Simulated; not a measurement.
# LuKS2, ωPBEh: a self-consistent calculation at fixed positions

Program: an electronic-structure code (development build), plane waves with its own PAW datasets. The cell is a known structure type with other elements put in, at an estimated volume. It was generated, and needn't be a real material.

## Input

Lengths are in Å, energies in eV and positions fractional. Keys for the starting density, mixing and convergence are left out.

```yaml
crystal:
  lattice:
    - [4.116206, 0.0, 0.0]
    - [-2.058103, 3.56474, 0.0]
    - [0.0, -2.37649, 6.999813]
  atoms:
    - { symbol: Lu, position: [0.5, 0.0, 0.5] }
    - { symbol: K, position: [0.0, 0.0, 0.0] }
    - { symbol: S, position: [0.24146, 0.48292, 0.72438] }
    - { symbol: S, position: [0.75854, 0.51708, 0.27562] }
kpoints:
  mp_grid: { grid: [3, 3, 2], shift: [0, 0, 0] }
magnetization:
  spin_polarized: false
scf:
  occupations: { method: fermi_dirac }
hamiltonian:
  pseudopotentials: { kind: paw }
  xc: wpbeh
basis:
  ecutwfc: 420
```

## Result

The hybrid ran on the mesh above. Its free energy and density were then corrected to a 5×5×3 mesh, by adding the change that a PBE run showed between the two meshes.

- Free energy: -18076.7491 eV per cell, -4519.1873 eV per atom (its zero depends on the PAW datasets)
- Valence electrons: 46
- k-points at the start of the run: 8
- Spin: not polarised

Electrons near each atom are the smooth valence density's integral over a sphere (radii in Å: Lu 1.40, K 1.40, S 1.32). The spheres may overlap, only waves up to 11 Å⁻¹ are summed, and the values aren't ionic charges.

| Atom | Electrons |
|---|---|
| Lu 1 | 22.61 |
| K 2 | 7.90 |
| S 3 | 5.36 |
| S 4 | 5.36 |

Long-wave Fourier components of the smooth valence density, as its integral over the cell times exp(-iG·r), in electrons:

| h k l | d, Å | Re | Im |
|---|---|---|---|
| 0 0 1 | 7.000 | -16.6 | 0.00 |
| 0 1 -1 | 3.514 | -12.4 | 0.00 |
| 1 0 0 | 3.514 | -12.4 | 0.00 |
| 1 -1 0 | 3.514 | -12.4 | 0.00 |
| 0 0 2 | 3.500 | 17.8 | 0.00 |
| 0 1 0 | 3.376 | 17.3 | 0.00 |
| 1 0 -1 | 3.376 | 17.3 | 0.00 |
| 1 -1 1 | 3.376 | 17.3 | 0.00 |
| 0 1 -2 | 2.949 | 27.0 | 0.00 |
| 1 0 1 | 2.949 | 27.0 | 0.00 |
| 1 -1 -1 | 2.949 | 27.0 | 0.00 |
| 0 1 1 | 2.718 | -10.3 | 0.00 |
| 1 0 -2 | 2.718 | -10.3 | 0.00 |
| 1 -1 2 | 2.718 | -10.3 | 0.00 |

This state isn't known to be the ground state.
